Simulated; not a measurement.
# F6Cs2Cu, PBE: a self-consistent calculation at fixed positions

Program: an electronic-structure code (development build), plane waves with its own PAW datasets. The cell is strained, with displaced atoms. It was generated, and needn't be a real material.

## Input

Lengths are in Å, energies in eV and positions fractional. Keys for the starting density, mixing and convergence are left out.

```yaml
crystal:
  lattice:
    - [-3.100598, 2.998272, 4.338149]
    - [3.057593, -3.047673, 4.342674]
    - [3.112543, 3.059618, -4.373104]
  atoms:
    - { symbol: F, position: [0.1935, 0.196734, 0.000773] }
    - { symbol: F, position: [0.796526, 0.806855, 0.991129] }
    - { symbol: F, position: [0.175481, 0.208803, 0.38675] }
    - { symbol: F, position: [0.184963, 0.810933, 0.004053] }
    - { symbol: F, position: [0.814973, 0.80887, 0.608176] }
    - { symbol: F, position: [0.77868, 0.18987, 0.981103] }
    - { symbol: Cs, position: [0.780176, 0.24183, 0.490762] }
    - { symbol: Cs, position: [0.247486, 0.76332, 0.511453] }
    - { symbol: Cu, position: [0.991156, 0.001306, 0.024592] }
kpoints:
  mp_grid: { grid: [4, 4, 4], shift: [0.5, 0.0, 0.0] }
magnetization:
  spin_polarized: false
scf:
  occupations: { method: fermi_dirac }
  lower_state_search: "off"
hamiltonian:
  pseudopotentials: { kind: paw }
  xc: pbe
basis:
  ecutwfc: 420
```

## Result

- Free energy: -22814.7654 eV per cell, -2534.9739 eV per atom (its zero depends on the PAW datasets)
- Energy extrapolated to zero smearing: -22814.6584 eV per cell
- Valence electrons: 79
- k-points at the start of the run: 32
- Spin: not polarised

Electrons near each atom are the smooth valence density's integral over a sphere (radii in Å: F 0.96, Cs 1.40, Cu 1.40). The spheres may overlap, only waves up to 11 Å⁻¹ are summed, and the values aren't ionic charges.

| Atom | Electrons |
|---|---|
| F 1 | 6.68 |
| F 2 | 6.92 |
| F 3 | 6.88 |
| F 4 | 6.78 |
| F 5 | 6.69 |
| F 6 | 6.73 |
| Cs 7 | 6.71 |
| Cs 8 | 6.73 |
| Cu 9 | 23.44 |

Long-wave Fourier components of the smooth valence density, as its integral over the cell times exp(-iG·r), in electrons:

| h k l | d, Å | Re | Im |
|---|---|---|---|
| 1 0 -1 | 5.053 | 26.8 | 3.92 |
| 0 1 0 | 5.006 | 30.6 | -0.46 |
| 0 1 -1 | 4.994 | 29.9 | 1.59 |
| 1 0 0 | 4.941 | 31.1 | 1.56 |
| 1 1 -1 | 4.340 | 21.1 | 4.55 |
| 0 0 1 | 4.331 | 21.1 | -1.66 |
| 1 -1 0 | 4.314 | 21.2 | 2.18 |
| 1 1 -2 | 3.089 | 13.6 | 5.41 |
| 1 -1 -1 | 3.085 | 13.8 | 1.68 |
| 0 2 -1 | 3.062 | 14.5 | 1.25 |
| 2 0 -1 | 3.058 | 13.4 | 1.32 |
| 1 1 0 | 3.043 | 14.6 | 1.30 |
| 1 -1 1 | 3.029 | 14.7 | -3.25 |
| 1 0 -2 | 2.635 | 13.2 | 4.73 |

This state isn't known to be the ground state.
